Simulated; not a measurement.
# SrO, a composed functional: a self-consistent calculation at fixed positions

Program: an electronic-structure code (development build), plane waves with its own PAW datasets. The cell is a known structure type with other elements put in, at an estimated volume. It was generated, and needn't be a real material.

## Input

Lengths are in Å, energies in eV and positions fractional. Keys for the starting density, mixing and convergence are left out.

```yaml
crystal:
  lattice:
    - [0.0, 2.560832, 2.560832]
    - [2.560832, 0.0, 2.560832]
    - [2.560832, 2.560832, 0.0]
  atoms:
    - { symbol: Sr, position: [0.0, 0.0, 0.0] }
    - { symbol: O, position: [0.5, 0.5, 0.5] }
kpoints:
  mp_grid: { grid: [6, 6, 6], shift: [0.0, 0.0, 0.0] }
magnetization:
  spin_polarized: false
scf:
  occupations: { method: fermi_dirac }
  lower_state_search: "off"
hamiltonian:
  pseudopotentials: { kind: paw }
  xc:
    exchange: { pbe: { weight: 1.0, kappa: 0.885, mu: 0.2537 } }
    correlation: { pbe: { weight: 1.0, beta: 0.0559 } }
basis:
  ecutwfc: 420
```

## Result

- Free energy: -4143.2012 eV per cell, -2071.6006 eV per atom (its zero depends on the PAW datasets)
- Energy extrapolated to zero smearing: -4143.2012 eV per cell
- Valence electrons: 16
- k-points at the start of the run: 16
- Spin: not polarised

Electrons near each atom are the smooth valence density's integral over a sphere (radii in Å: Sr 1.40, O 0.95). The spheres may overlap, only waves up to 11 Å⁻¹ are summed, and the values aren't ionic charges.

| Atom | Electrons |
|---|---|
| Sr 1 | 8.17 |
| O 2 | 5.65 |

Long-wave Fourier components of the smooth valence density, as its integral over the cell times exp(-iG·r), in electrons:

| h k l | d, Å | Re | Im |
|---|---|---|---|
| 0 0 1 | 2.957 | 0.04 | 0.00 |
| 0 1 0 | 2.957 | 0.04 | 0.00 |
| 1 0 0 | 2.957 | 0.04 | 0.00 |
| 1 1 1 | 2.957 | 0.04 | 0.00 |
| 0 1 1 | 2.561 | 7.90 | 0.00 |
| 1 0 1 | 2.561 | 7.90 | 0.00 |
| 1 1 0 | 2.561 | 7.90 | 0.00 |
| 1 2 1 | 1.811 | 4.27 | 0.00 |
| 2 1 1 | 1.811 | 4.27 | 0.00 |
| 0 1 -1 | 1.811 | 4.27 | 0.00 |
| 1 0 -1 | 1.811 | 4.27 | 0.00 |
| 1 1 2 | 1.811 | 4.27 | 0.00 |
| 1 -1 0 | 1.811 | 4.27 | 0.00 |
| 0 1 2 | 1.544 | -0.94 | 0.00 |

This state isn't known to be the ground state.
